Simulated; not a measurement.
# Ti2Ge2Cl2, PBE: a self-consistent calculation at fixed positions

Program: an electronic-structure code (development build), plane waves with its own PAW datasets. The cell is a known structure type with other elements put in, at an estimated volume. It was generated, and needn't be a real material.

## Input

Lengths are in Å, energies in eV and positions fractional. Keys for the starting density, mixing and convergence are left out.

```yaml
crystal:
  lattice:
    - [3.634672, 0.0, 0.0]
    - [0.0, 3.634672, 0.0]
    - [0.0, 0.0, 8.063883]
  atoms:
    - { symbol: Ti, position: [0.25, 0.25, 0.24875] }
    - { symbol: Ti, position: [0.75, 0.75, 0.75125] }
    - { symbol: Ge, position: [0.75, 0.25, 0.0] }
    - { symbol: Ge, position: [0.25, 0.75, 0.0] }
    - { symbol: Cl, position: [0.25, 0.25, 0.61556] }
    - { symbol: Cl, position: [0.75, 0.75, 0.38444] }
kpoints:
  mp_grid: { grid: [5, 5, 3], shift: [0.5, 0.5, 0.0] }
magnetization:
  spin_polarized: false
scf:
  occupations: { method: gaussian, width: 0.1665 }
  lower_state_search: "off"
hamiltonian:
  pseudopotentials: { kind: paw }
  xc: pbe
basis:
  ecutwfc: 420
```

## Result

- Free energy: -15752.1148 eV per cell, -2625.3525 eV per atom (its zero depends on the PAW datasets)
- Energy extrapolated to zero smearing: -15752.0821 eV per cell
- Valence electrons: 66
- k-points at the start of the run: 12
- Spin: not polarised

Electrons near each atom are the smooth valence density's integral over a sphere (radii in Å: Ti 1.40, Ge 1.40, Cl 1.28). The spheres may overlap, only waves up to 11 Å⁻¹ are summed, and the values aren't ionic charges.

| Atom | Electrons |
|---|---|
| Ti 1 | 10.71 |
| Ti 2 | 10.71 |
| Ge 3 | 13.31 |
| Ge 4 | 13.31 |
| Cl 5 | 6.24 |
| Cl 6 | 6.24 |

Long-wave Fourier components of the smooth valence density, as its integral over the cell times exp(-iG·r), in electrons:

| h k l | d, Å | Re | Im |
|---|---|---|---|
| 0 0 1 | 8.064 | 17.1 | 0.00 |
| 0 0 2 | 4.032 | 5.88 | 0.00 |
| 0 1 1 | 3.314 | -10.4 | 0.00 |
| 0 1 -1 | 3.314 | 10.4 | 0.00 |
| 1 0 1 | 3.314 | -10.4 | 0.00 |
| 1 0 -1 | 3.314 | 10.4 | 0.00 |
| 0 1 2 | 2.700 | -6.31 | 0.00 |
| 0 1 -2 | 2.700 | 6.31 | 0.00 |
| 1 0 2 | 2.700 | -6.31 | 0.00 |
| 1 0 -2 | 2.700 | 6.31 | 0.00 |
| 0 0 3 | 2.688 | 20.6 | 0.00 |
| 1 1 0 | 2.570 | -0.57 | 0.00 |
| 1 -1 0 | 2.570 | 0.57 | 0.00 |
| 1 1 1 | 2.449 | 20.6 | 0.00 |

This state isn't known to be the ground state.
